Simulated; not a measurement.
# Re2Ga2Si2, a composed functional: a self-consistent calculation at fixed positions

Program: an electronic-structure code (development build), plane waves with its own PAW datasets. The cell is strained, with displaced atoms. It was generated, and needn't be a real material.

## Input

Lengths are in Å, energies in eV and positions fractional. Keys for the starting density, mixing and convergence are left out.

```yaml
crystal:
  lattice:
    - [3.253473, -0.030404, -0.157322]
    - [-0.030404, 3.188308, 0.176557]
    - [-0.396679, 0.44518, 7.96279]
  atoms:
    - { symbol: Re, position: [0.81519, 0.765187, 0.735862] }
    - { symbol: Re, position: [0.174364, 0.221088, 0.269786] }
    - { symbol: Ga, position: [0.313312, 0.231727, 0.935195] }
    - { symbol: Ga, position: [0.701801, 0.789334, 0.095624] }
    - { symbol: Si, position: [0.802344, 0.784816, 0.413632] }
    - { symbol: Si, position: [0.21765, 0.3233, 0.588692] }
kpoints:
  mp_grid: { grid: [6, 6, 3], shift: [0.0, 0.5, 0.5] }
magnetization:
  spin_polarized: false
scf:
  occupations: { method: fermi_dirac }
  lower_state_search: "off"
hamiltonian:
  pseudopotentials: { kind: paw }
  xc: { exchange: r2scan, correlation: pbe }
basis:
  ecutwfc: 500
```

## Result

- Free energy: -30613.5656 eV per cell, -5102.2609 eV per atom (its zero depends on the PAW datasets)
- Energy extrapolated to zero smearing: -30613.5583 eV per cell
- Valence electrons: 64
- k-points at the start of the run: 54
- Spin: not polarised

Electrons near each atom are the smooth valence density's integral over a sphere (radii in Å: Re 1.40, Ga 1.40, Si 1.40). The spheres may overlap, only waves up to 11 Å⁻¹ are summed, and the values aren't ionic charges.

| Atom | Electrons |
|---|---|
| Re 1 | 13.85 |
| Re 2 | 14.13 |
| Ga 3 | 12.57 |
| Ga 4 | 12.75 |
| Si 5 | 4.36 |
| Si 6 | 4.03 |

Long-wave Fourier components of the smooth valence density, as its integral over the cell times exp(-iG·r), in electrons:

| h k l | d, Å | Re | Im |
|---|---|---|---|
| 0 0 1 | 7.898 | 12.6 | -1.96 |
| 0 0 2 | 3.949 | -7.89 | -1.44 |
| 1 0 0 | 3.241 | 2.06 | 0.50 |
| 0 1 0 | 3.173 | 5.62 | -0.05 |
| 1 0 -1 | 3.106 | -1.11 | 0.19 |
| 0 1 1 | 3.063 | -4.18 | -2.91 |
| 1 0 1 | 2.902 | -11.9 | -0.70 |
| 0 1 -1 | 2.839 | 8.75 | 1.08 |
| 1 0 -2 | 2.633 | -23.7 | -3.06 |
| 0 0 3 | 2.633 | 5.66 | -0.53 |
| 0 1 2 | 2.618 | 15.0 | -3.49 |
| 1 0 2 | 2.395 | 6.02 | -2.21 |
| 0 1 -2 | 2.351 | -15.0 | -2.00 |
| 1 -1 -1 | 2.281 | 2.76 | 0.86 |

This state isn't known to be the ground state.
